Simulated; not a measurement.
# I4As3K, r2SCAN: a self-consistent calculation at fixed positions

Program: an electronic-structure code (development build), plane waves with its own PAW datasets. The cell is a known structure type with other elements put in, at an estimated volume, with no exact symmetry. It was generated, and needn't be a real material.

## Input

Lengths are in Å, energies in eV and positions fractional. Keys for the starting density, mixing and convergence are left out.

```yaml
crystal:
  lattice:
    - [2.50376418, 4.19971838, -0.06076108]
    - [-2.53920459, 4.22017998, -0.07349444]
    - [0.04590296, -3.01413493, 13.70397736]
  atoms:
    - { symbol: I, position: [0.130899, 0.086251, 0.27156] }
    - { symbol: I, position: [0.88707, 0.953517, 0.733568] }
    - { symbol: I, position: [0.311754, 0.352612, 0.93904] }
    - { symbol: I, position: [0.697529, 0.738694, 0.119932] }
    - { symbol: As, position: [0.330414, 0.189732, 0.698798] }
    - { symbol: As, position: [0.850877, 0.74461, 0.331703] }
    - { symbol: As, position: [0.055513, 0.967525, 0.000724] }
    - { symbol: K, position: [0.534922, 0.47209, 0.483489] }
kpoints:
  mp_grid: { grid: [4, 4, 2], shift: [0.0, 0.0, 0.0] }
magnetization:
  spin_polarized: false
scf:
  occupations: { method: fermi_dirac }
  lower_state_search: "off"
hamiltonian:
  pseudopotentials: { kind: paw }
  xc: r2scan
basis:
  ecutwfc: 500
```

## Result

- Free energy: -46245.0270 eV per cell, -5780.6284 eV per atom (its zero depends on the PAW datasets)
- Energy extrapolated to zero smearing: -46244.9240 eV per cell
- Valence electrons: 122
- k-points at the start of the run: 20
- Spin: not polarised

Electrons near each atom are the smooth valence density's integral over a sphere (radii in Å: I 1.40, As 1.40, K 1.40). The spheres may overlap, only waves up to 11 Å⁻¹ are summed, and the values aren't ionic charges.

| Atom | Electrons |
|---|---|
| I 1 | 15.01 |
| I 2 | 15.11 |
| I 3 | 15.04 |
| I 4 | 15.03 |
| As 5 | 13.95 |
| As 6 | 13.77 |
| As 7 | 13.63 |
| K 8 | 7.79 |

Long-wave Fourier components of the smooth valence density, as its integral over the cell times exp(-iG·r), in electrons:

| h k l | d, Å | Re | Im |
|---|---|---|---|
| 0 0 1 | 13.654 | 17.7 | -4.89 |
| 0 0 2 | 6.827 | -14.4 | 1.26 |
| 0 0 3 | 4.551 | 34.7 | -7.48 |
| 0 1 0 | 4.308 | 24.1 | 1.74 |
| 1 0 0 | 4.281 | 15.7 | -4.42 |
| 0 1 -1 | 4.265 | -17.2 | -2.79 |
| 1 0 -1 | 4.228 | -7.66 | 0.54 |
| 1 1 -1 | 4.200 | 24.5 | -4.55 |
| 1 1 0 | 4.097 | -12.3 | 10.4 |
| 0 1 1 | 3.968 | 28.6 | 5.52 |
| 1 0 1 | 3.956 | 19.3 | -17.0 |
| 1 1 -2 | 3.936 | 28.9 | -3.88 |
| 0 1 -2 | 3.869 | -29.5 | 8.42 |
| 1 0 -2 | 3.833 | -23.3 | -14.9 |

This state isn't known to be the ground state.
